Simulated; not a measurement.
# LaPd2Ge2, PBE: a self-consistent calculation at fixed positions

Program: an electronic-structure code (development build), plane waves with its own PAW datasets. The cell is a known structure type with other elements put in, then strained and with its atoms displaced. It was generated, and needn't be a real material.

## Input

Lengths are in Å, energies in eV and positions fractional. Keys for the starting density, mixing and convergence are left out.

```yaml
crystal:
  lattice:
    - [0.050972, 4.470014, 0.036065]
    - [4.435207, 0.050972, -0.160841]
    - [2.428548, 2.218907, -5.27081]
  atoms:
    - { symbol: La, position: [0.997389, 0.059701, 0.936169] }
    - { symbol: Pd, position: [0.737072, 0.249651, 0.492921] }
    - { symbol: Pd, position: [0.287675, 0.744782, 0.45477] }
    - { symbol: Ge, position: [0.359097, 0.445488, 0.214862] }
    - { symbol: Ge, position: [0.626947, 0.625512, 0.764709] }
kpoints:
  mp_grid: { grid: [4, 5, 4], shift: [0.5, 0.0, 0.5] }
magnetization:
  spin_polarized: false
scf:
  occupations: { method: fermi_dirac }
  lower_state_search: "off"
hamiltonian:
  pseudopotentials: { kind: paw }
  xc: pbe
basis:
  ecutwfc: 420
```

## Result

- Free energy: -28789.2616 eV per cell, -5757.8523 eV per atom (its zero depends on the PAW datasets)
- Energy extrapolated to zero smearing: -28789.2161 eV per cell
- Valence electrons: 75
- k-points at the start of the run: 40
- Spin: not polarised

Electrons near each atom are the smooth valence density's integral over a sphere (radii in Å: La 1.40, Pd 1.40, Ge 1.40). The spheres may overlap, only waves up to 11 Å⁻¹ are summed, and the values aren't ionic charges.

| Atom | Electrons |
|---|---|
| La 1 | 8.17 |
| Pd 2 | 17.30 |
| Pd 3 | 17.31 |
| Ge 4 | 13.17 |
| Ge 5 | 13.11 |

Long-wave Fourier components of the smooth valence density, as its integral over the cell times exp(-iG·r), in electrons:

| h k l | d, Å | Re | Im |
|---|---|---|---|
| 0 0 1 | 5.198 | -19.6 | -1.81 |
| 0 1 1 | 4.182 | -4.76 | 3.21 |
| 1 0 0 | 4.131 | -13.4 | -0.17 |
| 1 0 1 | 4.080 | -12.1 | 0.51 |
| 0 1 0 | 3.970 | -13.2 | 1.98 |
| 1 1 1 | 3.183 | -0.07 | -4.68 |
| 1 -1 0 | 3.108 | -1.37 | 8.88 |
| 0 1 2 | 2.829 | 9.79 | -1.55 |
| 1 1 2 | 2.763 | 26.7 | 7.10 |
| 1 0 -1 | 2.762 | 20.6 | -2.94 |
| 1 -1 -1 | 2.744 | 21.2 | -5.81 |
| 1 0 2 | 2.716 | 11.1 | 4.07 |
| 1 1 0 | 2.668 | 26.6 | -2.86 |
| 0 1 -1 | 2.638 | 6.77 | -3.84 |

This state isn't known to be the ground state.
